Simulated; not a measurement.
# ZrSi2Pd2, PBE: a self-consistent calculation at fixed positions

Program: an electronic-structure code (development build), plane waves with its own PAW datasets. The cell is a known structure type with other elements put in, then strained and with its atoms displaced. It was generated, and needn't be a real material.

## Input

Lengths are in Å, energies in eV and positions fractional. Keys for the starting density, mixing and convergence are left out.

```yaml
crystal:
  lattice:
    - [-0.016627, 3.816666, 0.00773]
    - [3.820638, -0.016627, -0.0011]
    - [1.903425, 1.890043, -4.930084]
  atoms:
    - { symbol: Zr, position: [0.001125, 0.995253, 0.005659] }
    - { symbol: Si, position: [0.395682, 0.37893, 0.23492] }
    - { symbol: Si, position: [0.635503, 0.629478, 0.736766] }
    - { symbol: Pd, position: [0.758791, 0.265604, 0.491736] }
    - { symbol: Pd, position: [0.23485, 0.76905, 0.505482] }
kpoints:
  mp_grid: { grid: [5, 5, 4], shift: [0.0, 0.5, 0.5] }
magnetization:
  spin_polarized: false
scf:
  occupations: { method: fermi_dirac }
  lower_state_search: "off"
hamiltonian:
  pseudopotentials: { kind: paw }
  xc: pbe
basis:
  ecutwfc: 420
```

## Result

- Free energy: -19403.7822 eV per cell, -3880.7564 eV per atom (its zero depends on the PAW datasets)
- Energy extrapolated to zero smearing: -19403.7458 eV per cell
- Valence electrons: 56
- k-points at the start of the run: 50
- Spin: not polarised

Electrons near each atom are the smooth valence density's integral over a sphere (radii in Å: Zr 1.40, Si 1.40, Pd 1.40). The spheres may overlap, only waves up to 11 Å⁻¹ are summed, and the values aren't ionic charges.

| Atom | Electrons |
|---|---|
| Zr 1 | 9.99 |
| Si 2 | 4.24 |
| Si 3 | 4.47 |
| Pd 4 | 18.09 |
| Pd 5 | 18.10 |

Long-wave Fourier components of the smooth valence density, as its integral over the cell times exp(-iG·r), in electrons:

| h k l | d, Å | Re | Im |
|---|---|---|---|
| 0 0 1 | 4.933 | -21.3 | -0.58 |
| 1 0 0 | 3.564 | 6.64 | 0.23 |
| 0 1 1 | 3.563 | 3.30 | -0.04 |
| 0 1 0 | 3.562 | 5.01 | 0.25 |
| 1 0 1 | 3.555 | 3.93 | -0.30 |
| 1 -1 0 | 2.712 | -14.4 | -3.08 |
| 1 1 1 | 2.688 | -14.5 | 1.59 |
| 1 0 -1 | 2.496 | 3.02 | -0.04 |
| 0 1 2 | 2.493 | 7.26 | -0.24 |
| 0 1 -1 | 2.492 | 6.00 | 0.14 |
| 1 0 2 | 2.486 | 5.12 | -0.31 |
| 0 0 2 | 2.467 | 22.8 | -0.21 |
| 1 -1 -1 | 2.380 | 22.6 | 2.23 |
| 1 -1 1 | 2.373 | 22.5 | 2.26 |

This state isn't known to be the ground state.
